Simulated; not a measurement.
# PrCo2B2, r2SCAN: a self-consistent calculation at fixed positions

Program: an electronic-structure code (development build), plane waves with its own PAW datasets. The cell matches entry 1511003 of the Crystallography Open Database, at 0.976 times its volume per atom.

## Input

Lengths are in Å, energies in eV and positions fractional. Keys for the starting density, mixing and convergence are left out.

```yaml
crystal:
  lattice:
    - [-1.78454884, 1.78454884, 4.9348466]
    - [1.78454884, -1.78454884, 4.9348466]
    - [1.78454884, 1.78454884, -4.9348466]
  atoms:
    - { symbol: Pr, position: [0.0, 0.0, 0.0] }
    - { symbol: Co, position: [0.75, 0.25, 0.5] }
    - { symbol: Co, position: [0.25, 0.75, 0.5] }
    - { symbol: B, position: [0.375, 0.375, 0.0] }
    - { symbol: B, position: [0.625, 0.625, 0.0] }
kpoints:
  mp_grid: { grid: [5, 5, 7], shift: [0.5, 0.5, 0.0] }
magnetization:
  spin_polarized: false
scf:
  occupations: { method: methfessel_paxton, width: 0.0234 }
  lower_state_search: standard
hamiltonian:
  pseudopotentials: { kind: paw }
  xc: r2scan
basis:
  ecutwfc: 500
```

## Result

- Free energy: -17524.9509 eV per cell, -3504.9902 eV per atom (its zero depends on the PAW datasets)
- Energy extrapolated to zero smearing: -17524.9509 eV per cell
- Valence electrons: 53
- k-points at the start of the run: 54
- Spin: not polarised

Electrons near each atom are the smooth valence density's integral over a sphere (radii in Å: Pr 1.40, Co 1.39, B 1.15). The spheres may overlap, only waves up to 11 Å⁻¹ are summed, and the values aren't ionic charges.

| Atom | Electrons |
|---|---|
| Pr 1 | 10.51 |
| Co 2 | 17.14 |
| Co 3 | 17.14 |
| B 4 | 2.77 |
| B 5 | 2.77 |

Long-wave Fourier components of the smooth valence density, as its integral over the cell times exp(-iG·r), in electrons:

| h k l | d, Å | Re | Im |
|---|---|---|---|
| 1 1 -1 | 4.935 | -21.0 | 0.00 |
| 0 1 0 | 3.356 | 4.18 | 0.00 |
| 0 1 -1 | 3.356 | 4.18 | 0.00 |
| 1 0 0 | 3.356 | 4.18 | 0.00 |
| 1 0 -1 | 3.356 | 4.18 | 0.00 |
| 0 0 1 | 2.524 | -16.7 | 0.00 |
| 1 -1 0 | 2.524 | -16.7 | 0.00 |
| 2 2 -2 | 2.467 | 24.3 | 0.00 |
| 1 2 -2 | 2.419 | 5.03 | 0.00 |
| 1 2 -1 | 2.419 | 5.03 | 0.00 |
| 2 1 -2 | 2.419 | 5.03 | 0.00 |
| 2 1 -1 | 2.419 | 5.03 | 0.00 |
| 0 2 -1 | 2.247 | 24.2 | 0.00 |
| 1 1 0 | 2.247 | 24.2 | 0.00 |

This state isn't known to be the ground state.
